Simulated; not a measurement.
# Fe2O4Ag2, r2SCAN: a self-consistent calculation at fixed positions

Program: an electronic-structure code (development build), plane waves with its own PAW datasets. The cell matches entry 2105341 of the Crystallography Open Database, at 1.044 times its volume per atom.

## Input

Lengths are in Å, energies in eV and positions fractional. Keys for the starting density, mixing and convergence are left out.

```yaml
crystal:
  lattice:
    - [3.08289901, 0.0, 0.0]
    - [-1.54144951, 2.66986764, 0.0]
    - [0.0, 0.0, 12.57404846]
  atoms:
    - { symbol: Fe, position: [0.0, 0.0, 0.0] }
    - { symbol: Fe, position: [0.0, 0.0, 0.5] }
    - { symbol: O, position: [0.3333, 0.6667, 0.0833] }
    - { symbol: O, position: [0.6666, 0.3333, 0.5833] }
    - { symbol: O, position: [0.3333, 0.6667, 0.4167] }
    - { symbol: O, position: [0.6667, 0.3334, 0.9167] }
    - { symbol: Ag, position: [0.3333, 0.6667, 0.25] }
    - { symbol: Ag, position: [0.6666, 0.3333, 0.75] }
kpoints:
  mp_grid: { grid: [7, 7, 2], shift: [0.0, 0.0, 0.5] }
magnetization:
  spin_polarized: true
scf:
  occupations: { method: methfessel_paxton, width: 0.0321 }
hamiltonian:
  pseudopotentials: { kind: paw }
  xc: r2scan
basis:
  ecutwfc: 500
```

## Result

- Free energy: -26452.3841 eV per cell, -3306.5480 eV per atom (its zero depends on the PAW datasets)
- Energy extrapolated to zero smearing: -26452.3841 eV per cell
- Valence electrons: 94
- k-points at the start of the run: 49
- Spin: collinear
- Total spin moment of the cell: about 0.0 μB

Electrons near each atom are the smooth valence density's integral over a sphere (radii in Å: Fe 1.40, O 0.95, Ag 1.40). The spheres may overlap, only waves up to 11 Å⁻¹ are summed, and the values aren't ionic charges. The spin moments are the program's own, from other spheres that don't overlap.

| Atom | Electrons | Spin moment, μB |
|---|---|---|
| Fe 1 | 15.52 | 3.96 |
| Fe 2 | 15.52 | -3.96 |
| O 3 | 5.71 | 0.32 |
| O 4 | 5.71 | -0.32 |
| O 5 | 5.71 | -0.32 |
| O 6 | 5.71 | 0.32 |
| Ag 7 | 18.09 | 0.00 |
| Ag 8 | 18.09 | 0.00 |

Long-wave Fourier components of the smooth valence density, as its integral over the cell times exp(-iG·r), in electrons:

| h k l | d, Å | Re | Im |
|---|---|---|---|
| 0 0 2 | 6.287 | 6.00 | 0.00 |
| 0 0 4 | 3.143 | 39.8 | 0.00 |
| 1 -1 0 | 2.670 | 1.05 | -0.01 |
| 1 0 0 | 2.670 | 1.06 | 0.00 |
| 0 1 0 | 2.670 | 1.06 | 0.00 |
| 1 -1 1 | 2.612 | 26.5 | 0.01 |
| 1 -1 -1 | 2.612 | -26.5 | -0.01 |
| 1 0 1 | 2.612 | -26.5 | -0.01 |
| 1 0 -1 | 2.612 | 26.5 | 0.01 |
| 0 1 1 | 2.612 | 26.5 | 0.00 |
| 0 1 -1 | 2.612 | -26.5 | 0.00 |
| 1 -1 2 | 2.458 | 26.5 | 0.00 |
| 1 -1 -2 | 2.458 | 26.5 | 0.00 |
| 1 0 2 | 2.458 | 26.5 | 0.00 |

This state isn't known to be the ground state.
